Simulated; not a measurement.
# Ge2O4, a composed functional: a self-consistent calculation at fixed positions

Program: an electronic-structure code (development build), plane waves with its own PAW datasets. The cell is a slab in vacuum. It was generated, and needn't be a real material.

## Input

Lengths are in Å, energies in eV and positions fractional. Keys for the starting density, mixing and convergence are left out.

```yaml
crystal:
  lattice:
    - [2.720137, 0.0, 0.0]
    - [0.031526, 5.918806, 0.0]
    - [0.0, 0.0, 10.306229]
  atoms:
    - { symbol: Ge, position: [0.923412, 0.091475, 0.052557] }
    - { symbol: Ge, position: [0.539329, 0.604516, 0.061199] }
    - { symbol: O, position: [0.933446, 0.409964, 0.035171] }
    - { symbol: O, position: [0.499599, 0.601674, 0.244588] }
    - { symbol: O, position: [0.016878, 0.840199, 0.060392] }
    - { symbol: O, position: [0.447314, 0.076029, 0.17472] }
kpoints:
  mp_grid: { grid: [7, 3, 1], shift: [0.5, 0.5, 0.0] }
magnetization:
  spin_polarized: false
scf:
  occupations: { method: fermi_dirac }
  lower_state_search: "off"
hamiltonian:
  pseudopotentials: { kind: paw }
  xc: { exchange: { rpbe: 0.81, pbe: 0.19 }, correlation: vwn5 }
basis:
  ecutwfc: 420
```

## Result

- Free energy: -10967.8806 eV per cell, -1827.9801 eV per atom (its zero depends on the PAW datasets)
- Energy extrapolated to zero smearing: -10967.8309 eV per cell
- Valence electrons: 52
- k-points at the start of the run: 11
- Spin: not polarised

Electrons near each atom are the smooth valence density's integral over a sphere (radii in Å: Ge 1.40, O 0.95). The spheres may overlap, only waves up to 11 Å⁻¹ are summed, and the values aren't ionic charges.

| Atom | Electrons |
|---|---|
| Ge 1 | 15.40 |
| Ge 2 | 14.72 |
| O 3 | 6.00 |
| O 4 | 5.39 |
| O 5 | 6.10 |
| O 6 | 5.69 |

Long-wave Fourier components of the smooth valence density, as its integral over the cell times exp(-iG·r), in electrons:

| h k l | d, Å | Re | Im |
|---|---|---|---|
| 0 0 1 | 10.306 | 38.8 | -24.1 |
| 0 1 0 | 5.919 | -0.58 | 3.21 |
| 0 0 2 | 5.153 | 18.0 | -26.3 |
| 0 1 1 | 5.133 | 3.80 | 1.18 |
| 0 1 -1 | 5.133 | -1.63 | 0.64 |
| 0 1 2 | 3.886 | 1.66 | -3.95 |
| 0 1 -2 | 3.886 | -0.53 | 2.16 |
| 0 0 3 | 3.435 | 10.4 | -19.7 |
| 0 1 3 | 2.971 | -3.44 | -1.60 |
| 0 1 -3 | 2.971 | -4.83 | 3.55 |
| 0 2 0 | 2.959 | 10.1 | -17.4 |
| 0 2 1 | 2.845 | -3.85 | -15.8 |
| 0 2 -1 | 2.845 | 18.0 | -5.32 |
| 1 0 0 | 2.720 | -0.76 | 6.30 |

This state isn't known to be the ground state.
